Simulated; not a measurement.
# Hg2N4O8, PBE: a self-consistent calculation at fixed positions

Program: an electronic-structure code (development build), plane waves with its own PAW datasets. The cell is a known structure type with other elements put in, then strained and with its atoms displaced. It was generated, and needn't be a real material.

## Input

Lengths are in Å, energies in eV and positions fractional. Keys for the starting density, mixing and convergence are left out.

```yaml
crystal:
  lattice:
    - [0.043282, 4.177836, 4.233632]
    - [4.290562, 0.039937, 4.236977]
    - [4.313826, 4.204444, 0.016674]
  atoms:
    - { symbol: Hg, position: [0.311592, 0.365935, 0.379539] }
    - { symbol: Hg, position: [0.661527, 0.616625, 0.63713] }
    - { symbol: "N", position: [0.974932, 0.974729, 0.019627] }
    - { symbol: "N", position: [0.524793, 0.028873, 0.916825] }
    - { symbol: "N", position: [0.022562, 0.98925, 0.535247] }
    - { symbol: "N", position: [0.023546, 0.497237, 0.999797] }
    - { symbol: O, position: [0.208998, 0.274039, 0.233038] }
    - { symbol: O, position: [0.247355, 0.742179, 0.751062] }
    - { symbol: O, position: [0.233457, 0.190823, 0.838824] }
    - { symbol: O, position: [0.761687, 0.189913, 0.774304] }
    - { symbol: O, position: [0.815982, 0.261647, 0.186863] }
    - { symbol: O, position: [0.776256, 0.72731, 0.742351] }
    - { symbol: O, position: [0.254784, 0.802918, 0.203721] }
    - { symbol: O, position: [0.722309, 0.82522, 0.15468] }
kpoints:
  mp_grid: { grid: [4, 4, 4], shift: [0.0, 0.5, 0.0] }
magnetization:
  spin_polarized: false
scf:
  occupations: { method: fermi_dirac }
  lower_state_search: "off"
hamiltonian:
  pseudopotentials: { kind: paw }
  xc: pbe
basis:
  ecutwfc: 420
```

## Result

- Free energy: -33654.3303 eV per cell, -2403.8807 eV per atom (its zero depends on the PAW datasets)
- Energy extrapolated to zero smearing: -33654.2491 eV per cell
- Valence electrons: 108
- k-points at the start of the run: 32
- Spin: not polarised

Electrons near each atom are the smooth valence density's integral over a sphere (radii in Å: Hg 1.40, N 1.02, O 0.95). The spheres may overlap, only waves up to 11 Å⁻¹ are summed, and the values aren't ionic charges.

| Atom | Electrons |
|---|---|
| Hg 1 | 19.30 |
| Hg 2 | 19.68 |
| N 3 | 4.19 |
| N 4 | 4.34 |
| N 5 | 4.11 |
| N 6 | 4.18 |
| O 7 | 5.78 |
| O 8 | 5.45 |
| O 9 | 5.42 |
| O 10 | 5.48 |
| O 11 | 5.31 |
| O 12 | 5.85 |
| O 13 | 5.35 |
| O 14 | 5.39 |

Long-wave Fourier components of the smooth valence density, as its integral over the cell times exp(-iG·r), in electrons:

| h k l | d, Å | Re | Im |
|---|---|---|---|
| 1 1 1 | 4.918 | 16.4 | 3.73 |
| 0 0 1 | 4.892 | -4.25 | 4.20 |
| 0 1 0 | 4.856 | -9.03 | -1.17 |
| 1 0 0 | 4.851 | -2.27 | -1.61 |
| 0 1 1 | 4.280 | -1.01 | -0.01 |
| 1 1 0 | 4.227 | -9.75 | -2.29 |
| 1 0 1 | 4.171 | -11.0 | -0.80 |
| 1 2 1 | 3.015 | -24.0 | -0.78 |
| 1 1 2 | 3.011 | -25.2 | -3.67 |
| 1 0 -1 | 3.001 | 26.2 | 6.13 |
| 2 1 1 | 2.974 | -19.5 | -2.50 |
| 0 1 -1 | 2.964 | 28.4 | -1.00 |
| 1 -1 0 | 2.964 | 22.6 | 4.43 |
| 1 2 2 | 2.587 | 9.09 | -1.78 |

This state isn't known to be the ground state.
